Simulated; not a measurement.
# Cs2Co2Cl6, PBE: a self-consistent calculation at fixed positions

Program: an electronic-structure code (development build), plane waves with its own PAW datasets. The cell is a slab in vacuum. It was generated, and needn't be a real material.

## Input

Lengths are in Å, energies in eV and positions fractional. Keys for the starting density, mixing and convergence are left out.

```yaml
crystal:
  lattice:
    - [7.18861, 0.0, 0.0]
    - [0.244152, -6.009316, 0.0]
    - [0.0, 0.0, 15.612434]
  atoms:
    - { symbol: Cs, position: [0.75821, 0.746785, 0.067799] }
    - { symbol: Cs, position: [0.789421, 0.248694, 0.334467] }
    - { symbol: Co, position: [0.26378, 0.993105, 0.196374] }
    - { symbol: Co, position: [0.262843, 0.499374, 0.198593] }
    - { symbol: Cl, position: [0.489871, 0.24556, 0.142396] }
    - { symbol: Cl, position: [0.507201, 0.739667, 0.262609] }
    - { symbol: Cl, position: [0.28438, 0.249815, 0.327608] }
    - { symbol: Cl, position: [0.038115, 0.734625, 0.263422] }
    - { symbol: Cl, position: [0.025314, 0.252894, 0.140192] }
    - { symbol: Cl, position: [0.25415, 0.738859, 0.077748] }
kpoints:
  mp_grid: { grid: [3, 3, 1], shift: [0.5, 0.0, 0.0] }
magnetization:
  spin_polarized: false
scf:
  occupations: { method: fermi_dirac }
hamiltonian:
  pseudopotentials: { kind: paw }
  xc: pbe
basis:
  ecutwfc: 420
```

## Result

- Free energy: -28080.6663 eV per cell, -2808.0666 eV per atom (its zero depends on the PAW datasets)
- Energy extrapolated to zero smearing: -28080.4743 eV per cell
- Valence electrons: 94
- k-points at the start of the run: 5
- Spin: not polarised

Electrons near each atom are the smooth valence density's integral over a sphere (radii in Å: Cs 1.40, Co 1.39, Cl 1.28). The spheres may overlap, only waves up to 11 Å⁻¹ are summed, and the values aren't ionic charges.

| Atom | Electrons |
|---|---|
| Cs 1 | 6.68 |
| Cs 2 | 6.68 |
| Co 3 | 16.26 |
| Co 4 | 16.40 |
| Cl 5 | 6.22 |
| Cl 6 | 6.18 |
| Cl 7 | 6.17 |
| Cl 8 | 6.21 |
| Cl 9 | 6.21 |
| Cl 10 | 6.22 |

Long-wave Fourier components of the smooth valence density, as its integral over the cell times exp(-iG·r), in electrons:

| h k l | d, Å | Re | Im |
|---|---|---|---|
| 0 0 1 | 15.612 | 24.7 | -76.3 |
| 0 0 2 | 7.806 | -39.4 | -29.3 |
| 1 0 0 | 7.183 | -2.34 | -33.0 |
| 1 0 1 | 6.525 | -32.3 | -8.20 |
| 1 0 -1 | 6.525 | 30.6 | -13.0 |
| 0 1 0 | 6.009 | -1.41 | 0.54 |
| 0 1 1 | 5.608 | -2.30 | 9.71 |
| 0 1 -1 | 5.608 | 1.91 | 7.38 |
| 1 0 2 | 5.286 | -17.6 | 27.7 |
| 1 0 -2 | 5.286 | 22.4 | 24.2 |
| 0 0 3 | 5.204 | -18.4 | 11.3 |
| 0 1 2 | 4.762 | 6.81 | 3.43 |
| 0 1 -2 | 4.762 | -5.22 | 3.59 |
| 1 1 0 | 4.704 | -0.13 | 0.19 |

This state isn't known to be the ground state.
